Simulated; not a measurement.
# ZrCl2, HSE06: a self-consistent calculation at fixed positions

Program: an electronic-structure code (development build), plane waves with its own PAW datasets. The cell is a known structure type with other elements put in, then strained and with its atoms displaced. It was generated, and needn't be a real material.

## Input

Lengths are in Å, energies in eV and positions fractional. Keys for the starting density, mixing and convergence are left out.

```yaml
crystal:
  lattice:
    - [3.468898, -0.001367, -0.009633]
    - [-1.735633, 2.996639, -0.003375]
    - [-0.015892, -0.015605, 5.841992]
  atoms:
    - { symbol: Zr, position: [0.003387, 0.993521, 0.995662] }
    - { symbol: Cl, position: [0.342339, 0.666177, 0.245951] }
    - { symbol: Cl, position: [0.655212, 0.330355, 0.753057] }
kpoints:
  mp_grid: { grid: [4, 4, 2], shift: [0, 0, 0] }
magnetization:
  spin_polarized: false
scf:
  occupations: { method: fermi_dirac }
hamiltonian:
  pseudopotentials: { kind: paw }
  xc: hse06
basis:
  ecutwfc: 420
```

## Result

The hybrid ran on the mesh above. Its free energy and density were then corrected to a 6×6×3 mesh, by adding the change that a PBE run showed between the two meshes.

- Free energy: -6350.2733 eV per cell, -2116.7578 eV per atom (its zero depends on the PAW datasets)
- Valence electrons: 26
- k-points at the start of the run: 20
- Spin: not polarised

Electrons near each atom are the smooth valence density's integral over a sphere (radii in Å: Zr 1.40, Cl 1.28). The spheres may overlap, only waves up to 11 Å⁻¹ are summed, and the values aren't ionic charges.

| Atom | Electrons |
|---|---|
| Zr 1 | 10.38 |
| Cl 2 | 6.44 |
| Cl 3 | 6.47 |

Long-wave Fourier components of the smooth valence density, as its integral over the cell times exp(-iG·r), in electrons:

| h k l | d, Å | Re | Im |
|---|---|---|---|
| 0 0 1 | 5.842 | 9.90 | 0.27 |
| 1 -1 0 | 3.003 | 2.76 | -0.35 |
| 1 0 0 | 3.001 | 2.04 | -0.17 |
| 0 1 0 | 2.996 | 2.46 | 0.21 |
| 0 0 2 | 2.921 | -0.92 | 0.29 |
| 1 0 -1 | 2.678 | 9.90 | -0.24 |
| 1 -1 -1 | 2.673 | -0.17 | -0.43 |
| 0 1 -1 | 2.672 | -0.01 | 0.04 |
| 1 -1 1 | 2.669 | 10.2 | -0.18 |
| 1 0 1 | 2.661 | 0.21 | -0.03 |
| 0 1 1 | 2.660 | 10.0 | 0.42 |
| 1 0 -2 | 2.101 | 5.49 | -0.26 |
| 0 1 -2 | 2.097 | 4.95 | -0.03 |
| 1 -1 -2 | 2.096 | 4.76 | -0.40 |

This state isn't known to be the ground state.
